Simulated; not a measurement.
# Rb2Sc2S4, r2SCAN: a self-consistent calculation at fixed positions

Program: an electronic-structure code (development build), plane waves with its own PAW datasets. The cell is a slab in vacuum. It was generated, and needn't be a real material.

## Input

Lengths are in Å, energies in eV and positions fractional. Keys for the starting density, mixing and convergence are left out.

```yaml
crystal:
  lattice:
    - [3.815815, 0.0, 0.0]
    - [1.7362, -3.23819, 0.0]
    - [0.0, 0.0, 31.06221153]
  atoms:
    - { symbol: Rb, position: [0.919133, 0.836851, 0.34992716] }
    - { symbol: Rb, position: [0.703445, 0.417456, 0.60019373] }
    - { symbol: Sc, position: [0.281959, 0.134503, 0.47772478] }
    - { symbol: Sc, position: [0.151971, 0.612955, 0.72635561] }
    - { symbol: S, position: [0.21259, 0.188936, 0.27364439] }
    - { symbol: S, position: [0.002339, 0.771539, 0.52738527] }
    - { symbol: S, position: [0.626581, 0.491776, 0.4273048] }
    - { symbol: S, position: [0.42362, 0.025745, 0.68284824] }
kpoints:
  mp_grid: { grid: [5, 6, 1], shift: [0.0, 0.5, 0.0] }
magnetization:
  spin_polarized: false
scf:
  occupations: { method: gaussian, width: 0.1483 }
  lower_state_search: "off"
hamiltonian:
  pseudopotentials: { kind: paw }
  xc: r2scan
efield:
  axis: 3
  dipole_correction: true
  amplitude: 0.289
basis:
  ecutwfc: 500
```

## Result

- Free energy: -14469.4943 eV per cell, -1808.6868 eV per atom (its zero depends on the PAW datasets)
- Energy extrapolated to zero smearing: -14469.4617 eV per cell
- Valence electrons: 64
- k-points at the start of the run: 15
- Spin: not polarised

Electrons near each atom are the smooth valence density's integral over a sphere (radii in Å: Rb 1.40, Sc 1.40, S 1.32). The spheres may overlap, only waves up to 11 Å⁻¹ are summed, and the values aren't ionic charges.

| Atom | Electrons |
|---|---|
| Rb 1 | 7.51 |
| Rb 2 | 7.51 |
| Sc 3 | 9.38 |
| Sc 4 | 9.43 |
| S 5 | 4.86 |
| S 6 | 5.43 |
| S 7 | 5.36 |
| S 8 | 5.45 |

Long-wave Fourier components of the smooth valence density, as its integral over the cell times exp(-iG·r), in electrons:

| h k l | d, Å | Re | Im |
|---|---|---|---|
| 0 0 1 | 31.062 | -39.4 | 5.18 |
| 0 0 2 | 15.531 | -0.37 | -0.22 |
| 0 0 3 | 10.354 | 7.14 | -7.53 |
| 0 0 4 | 7.766 | 10.5 | 5.87 |
| 0 0 5 | 6.212 | -13.9 | 1.73 |
| 0 0 6 | 5.177 | -0.50 | -1.75 |
| 0 0 7 | 4.438 | 5.76 | -7.83 |
| 0 0 8 | 3.883 | 4.25 | 14.2 |
| 0 0 9 | 3.451 | -9.12 | -8.86 |
| 1 0 0 | 3.363 | 4.21 | -7.46 |
| 1 0 1 | 3.343 | 2.36 | -0.46 |
| 1 0 -1 | 3.343 | -3.77 | 3.33 |
| 1 0 2 | 3.287 | -3.54 | 7.67 |
| 1 0 -2 | 3.287 | -4.12 | 1.39 |

This state isn't known to be the ground state.
